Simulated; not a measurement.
# P5S2Au, PBEsol: a self-consistent calculation at fixed positions

Program: an electronic-structure code (development build), plane waves with its own PAW datasets. The cell is a crystal's, with a point defect. It was generated, and needn't be a real material.

## Input

Lengths are in Å, energies in eV and positions fractional. Keys for the starting density, mixing and convergence are left out.

```yaml
crystal:
  lattice:
    - [4.072857, -0.01234, 0.009872]
    - [-0.522366, 6.377108, -0.032123]
    - [-1.057618, -2.000966, 7.437828]
  atoms:
    - { symbol: P, position: [0.221595, 0.228637, 0.437106] }
    - { symbol: P, position: [0.735684, 0.779679, 0.549197] }
    - { symbol: S, position: [0.345995, 0.243651, 0.212444] }
    - { symbol: S, position: [0.663619, 0.768142, 0.787605] }
    - { symbol: P, position: [0.255255, 0.107396, 0.809889] }
    - { symbol: P, position: [0.700456, 0.864726, 0.15099] }
    - { symbol: Au, position: [0.981208, 0.021382, 0.033075] }
    - { symbol: P, position: [0.127907, 0.489305, 0.209216] }
kpoints:
  mp_grid: { grid: [5, 3, 3], shift: [0.0, 0.0, 0.0] }
magnetization:
  spin_polarized: false
scf:
  occupations: { method: gaussian, width: 0.013 }
  lower_state_search: "off"
hamiltonian:
  pseudopotentials: { kind: paw }
  xc: pbesol
basis:
  ecutwfc: 420
```

## Result

- Free energy: -18464.5735 eV per cell, -2308.0717 eV per atom (its zero depends on the PAW datasets)
- Energy extrapolated to zero smearing: -18464.5732 eV per cell
- Valence electrons: 56
- k-points at the start of the run: 23
- Spin: not polarised

Electrons near each atom are the smooth valence density's integral over a sphere (radii in Å: P 1.39, S 1.32, Au 1.40). The spheres may overlap, only waves up to 11 Å⁻¹ are summed, and the values aren't ionic charges.

| Atom | Electrons |
|---|---|
| P 1 | 4.56 |
| P 2 | 4.44 |
| S 3 | 6.50 |
| S 4 | 5.59 |
| P 5 | 4.15 |
| P 6 | 5.25 |
| Au 7 | 18.88 |
| P 8 | 4.66 |

Long-wave Fourier components of the smooth valence density, as its integral over the cell times exp(-iG·r), in electrons:

| h k l | d, Å | Re | Im |
|---|---|---|---|
| 0 0 1 | 7.431 | 16.6 | -7.45 |
| 0 1 0 | 6.148 | 20.2 | -2.06 |
| 0 1 -1 | 5.507 | 24.0 | -2.72 |
| 0 1 1 | 4.220 | 8.03 | -0.79 |
| 1 0 0 | 4.006 | 11.3 | -0.26 |
| 1 0 -1 | 3.788 | 16.7 | 5.61 |
| 0 0 2 | 3.715 | 5.28 | -7.07 |
| 0 1 -2 | 3.634 | 10.5 | 3.63 |
| 1 -1 0 | 3.563 | 23.5 | 6.01 |
| 1 0 1 | 3.312 | 7.33 | -2.16 |
| 1 1 -1 | 3.252 | 7.08 | 1.36 |
| 1 -1 1 | 3.227 | 11.4 | 1.99 |
| 1 -1 -1 | 3.198 | 8.28 | 4.38 |
| 1 1 0 | 3.182 | -0.64 | 0.35 |

This state isn't known to be the ground state.
